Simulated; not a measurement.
# CoSe4SnCu2W2Rh6, PBE: a self-consistent calculation at fixed positions

Program: an electronic-structure code (development build), plane waves with its own PAW datasets. The cell is a stack of two films. It was generated, and needn't be a real material.

## Input

Lengths are in Å, energies in eV and positions fractional. Keys for the starting density, mixing and convergence are left out.

```yaml
crystal:
  lattice:
    - [7.677366, 0.170969, 0.119829]
    - [0.456059, 6.688068, -0.097653]
    - [0.106067, -0.097767, 6.720029]
  atoms:
    - { symbol: Co, position: [0.323829, 0.663918, 0.314174] }
    - { symbol: Se, position: [0.516993, 0.851831, 0.200069] }
    - { symbol: Se, position: [0.783937, 0.31168, 0.200052] }
    - { symbol: Se, position: [0.051173, 0.829076, 0.181951] }
    - { symbol: Se, position: [0.284765, 0.323676, 0.245383] }
    - { symbol: Sn, position: [0.789828, 0.676276, 0.357467] }
    - { symbol: Cu, position: [0.04333, 0.166062, 0.332777] }
    - { symbol: Cu, position: [0.559109, 0.15155, 0.327852] }
    - { symbol: W, position: [0.139469, 0.970111, 0.665079] }
    - { symbol: W, position: [0.970677, 0.463689, 0.82676] }
    - { symbol: Rh, position: [0.800493, 0.141226, 0.827763] }
    - { symbol: Rh, position: [0.466633, 0.968285, 0.844348] }
    - { symbol: Rh, position: [0.287802, 0.679635, 0.829198] }
    - { symbol: Rh, position: [0.289673, 0.326012, 0.687598] }
    - { symbol: Rh, position: [0.633094, 0.463024, 0.685123] }
    - { symbol: Rh, position: [0.802172, 0.823563, 0.672259] }
kpoints:
  mp_grid: { grid: [3, 3, 3], shift: [0.0, 0.0, 0.5] }
magnetization:
  spin_polarized: false
scf:
  occupations: { method: fermi_dirac }
  lower_state_search: "off"
hamiltonian:
  pseudopotentials: { kind: paw }
  xc: pbe
basis:
  ecutwfc: 420
```

## Result

- Free energy: -105452.2942 eV per cell, -6590.7684 eV per atom (its zero depends on the PAW datasets)
- Energy extrapolated to zero smearing: -105451.9733 eV per cell
- Valence electrons: 263
- k-points at the start of the run: 14
- Spin: not polarised

Electrons near each atom are the smooth valence density's integral over a sphere (radii in Å: Co 1.39, Se 1.40, Sn 1.40, Cu 1.40, W 1.40, Rh 1.40). The spheres may overlap, only waves up to 11 Å⁻¹ are summed, and the values aren't ionic charges.

| Atom | Electrons |
|---|---|
| Co 1 | 16.60 |
| Se 2 | 15.33 |
| Se 3 | 15.13 |
| Se 4 | 14.95 |
| Se 5 | 15.02 |
| Sn 6 | 12.48 |
| Cu 7 | 18.65 |
| Cu 8 | 18.69 |
| W 9 | 12.01 |
| W 10 | 11.93 |
| Rh 11 | 16.22 |
| Rh 12 | 16.05 |
| Rh 13 | 16.19 |
| Rh 14 | 16.04 |
| Rh 15 | 15.95 |
| Rh 16 | 16.42 |

Long-wave Fourier components of the smooth valence density, as its integral over the cell times exp(-iG·r), in electrons:

| h k l | d, Å | Re | Im |
|---|---|---|---|
| 1 0 0 | 7.645 | -7.60 | -3.19 |
| 0 0 1 | 6.715 | -12.3 | -8.25 |
| 0 1 0 | 6.674 | 12.5 | -6.38 |
| 1 1 0 | 5.271 | 9.33 | 1.56 |
| 1 0 1 | 5.132 | -7.31 | 0.26 |
| 1 0 -1 | 4.963 | 5.78 | -3.77 |
| 1 -1 0 | 4.815 | -10.0 | 11.6 |
| 0 1 -1 | 4.809 | 12.9 | 14.1 |
| 0 1 1 | 4.662 | -3.90 | 0.10 |
| 1 1 -1 | 4.148 | 8.81 | -0.45 |
| 1 1 1 | 4.144 | 2.71 | -5.25 |
| 1 -1 1 | 3.997 | -36.6 | 16.5 |
| 1 -1 -1 | 3.835 | -43.9 | 5.69 |
| 2 0 0 | 3.822 | -17.4 | 10.9 |

This state isn't known to be the ground state.
